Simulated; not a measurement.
# Y2C2I2, PBEsol: a self-consistent calculation at fixed positions

Program: an electronic-structure code (development build), plane waves with its own PAW datasets. The cell is disordered. It was generated, and needn't be a real material.

## Input

Lengths are in Å, energies in eV and positions fractional. Keys for the starting density, mixing and convergence are left out.

```yaml
crystal:
  lattice:
    - [6.649366, -0.549533, 0.808174]
    - [-0.448157, 4.931824, 0.028602]
    - [0.471706, -0.356064, 4.566942]
  atoms:
    - { symbol: "Y", position: [0.454029, 0.510734, 0.520528] }
    - { symbol: "Y", position: [0.849508, 0.334765, 0.946087] }
    - { symbol: C, position: [0.864725, 0.999791, 0.40042] }
    - { symbol: C, position: [0.694297, 0.786935, 0.896005] }
    - { symbol: I, position: [0.136219, 0.917074, 0.683031] }
    - { symbol: I, position: [0.388511, 0.981168, 0.105451] }
kpoints:
  mp_grid: { grid: [3, 4, 4], shift: [0.5, 0.0, 0.0] }
magnetization:
  spin_polarized: false
scf:
  occupations: { method: fermi_dirac }
  lower_state_search: "off"
hamiltonian:
  pseudopotentials: { kind: paw }
  xc: pbesol
basis:
  ecutwfc: 420
```

## Result

- Free energy: -22940.2009 eV per cell, -3823.3668 eV per atom (its zero depends on the PAW datasets)
- Energy extrapolated to zero smearing: -22940.1160 eV per cell
- Valence electrons: 64
- k-points at the start of the run: 26
- Spin: not polarised

Electrons near each atom are the smooth valence density's integral over a sphere (radii in Å: Y 1.40, C 1.06, I 1.40). The spheres may overlap, only waves up to 11 Å⁻¹ are summed, and the values aren't ionic charges.

| Atom | Electrons |
|---|---|
| Y 1 | 8.78 |
| Y 2 | 8.77 |
| C 3 | 3.12 |
| C 4 | 3.29 |
| I 5 | 15.21 |
| I 6 | 15.21 |

Long-wave Fourier components of the smooth valence density, as its integral over the cell times exp(-iG·r), in electrons:

| h k l | d, Å | Re | Im |
|---|---|---|---|
| 1 0 0 | 6.465 | -3.79 | -9.90 |
| 0 1 0 | 4.875 | 17.6 | 5.36 |
| 0 0 1 | 4.481 | 4.57 | 7.35 |
| 1 -1 0 | 4.223 | -3.92 | -12.3 |
| 1 0 1 | 4.126 | -1.17 | 17.3 |
| 1 1 0 | 3.629 | 10.8 | -15.0 |
| 1 -1 1 | 3.393 | -12.8 | 4.36 |
| 0 1 -1 | 3.373 | 10.3 | -3.46 |
| 1 0 -1 | 3.357 | -4.37 | -6.30 |
| 2 0 0 | 3.232 | 0.88 | 9.16 |
| 0 1 1 | 3.229 | 1.92 | -5.06 |
| 1 1 1 | 2.952 | -13.9 | 0.48 |
| 2 0 1 | 2.942 | 10.2 | 7.35 |
| 2 -1 0 | 2.912 | -12.6 | -1.52 |

This state isn't known to be the ground state.
